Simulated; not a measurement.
# As2Ir2Ba2, r2SCAN: a self-consistent calculation at fixed positions

Program: an electronic-structure code (development build), plane waves with its own PAW datasets. The cell is a known structure type with other elements put in, then strained and with its atoms displaced. It was generated, and needn't be a real material.

## Input

Lengths are in Å, energies in eV and positions fractional. Keys for the starting density, mixing and convergence are left out.

```yaml
crystal:
  lattice:
    - [4.675258, -0.068083, -0.06737]
    - [-2.396591, 3.941386, 0.060643]
    - [-0.129921, 0.060031, 8.891323]
  atoms:
    - { symbol: As, position: [0.324339, 0.65676, 0.251851] }
    - { symbol: As, position: [0.611455, 0.315549, 0.726012] }
    - { symbol: Ir, position: [0.351647, 0.699255, 0.748541] }
    - { symbol: Ir, position: [0.684653, 0.337749, 0.247077] }
    - { symbol: Ba, position: [0.030155, 0.018153, 0.000406] }
    - { symbol: Ba, position: [0.023997, 0.029131, 0.506737] }
kpoints:
  mp_grid: { grid: [5, 5, 2], shift: [0.5, 0.0, 0.5] }
magnetization:
  spin_polarized: false
scf:
  occupations: { method: fermi_dirac, width: 0.0226 }
  lower_state_search: "off"
hamiltonian:
  pseudopotentials: { kind: paw }
  xc: r2scan
basis:
  ecutwfc: 500
```

## Result

- Free energy: -45558.3966 eV per cell, -7593.0661 eV per atom (its zero depends on the PAW datasets)
- Energy extrapolated to zero smearing: -45558.3895 eV per cell
- Valence electrons: 84
- k-points at the start of the run: 25
- Spin: not polarised

Electrons near each atom are the smooth valence density's integral over a sphere (radii in Å: As 1.40, Ir 1.40, Ba 1.40). The spheres may overlap, only waves up to 11 Å⁻¹ are summed, and the values aren't ionic charges.

| Atom | Electrons |
|---|---|
| As 1 | 14.05 |
| As 2 | 14.14 |
| Ir 3 | 15.87 |
| Ir 4 | 15.82 |
| Ba 5 | 7.37 |
| Ba 6 | 7.40 |

Long-wave Fourier components of the smooth valence density, as its integral over the cell times exp(-iG·r), in electrons:

| h k l | d, Å | Re | Im |
|---|---|---|---|
| 0 0 1 | 8.888 | -2.16 | 0.19 |
| 0 0 2 | 4.444 | -38.9 | -4.63 |
| 1 -1 0 | 4.063 | -13.2 | -1.33 |
| 1 0 0 | 3.959 | -16.5 | -3.21 |
| 0 1 0 | 3.906 | -11.4 | -1.24 |
| 1 -1 -1 | 3.740 | -0.60 | -1.83 |
| 1 -1 1 | 3.651 | 1.62 | 3.29 |
| 1 0 -1 | 3.640 | -1.79 | 4.74 |
| 0 1 1 | 3.593 | -0.86 | 5.87 |
| 1 0 1 | 3.593 | 4.30 | -6.43 |
| 0 1 -1 | 3.559 | 2.25 | -2.92 |
| 1 -1 -2 | 3.047 | 29.7 | -0.42 |
| 1 0 -2 | 2.982 | 26.0 | -1.63 |
| 0 0 3 | 2.963 | 4.42 | 1.37 |

This state isn't known to be the ground state.
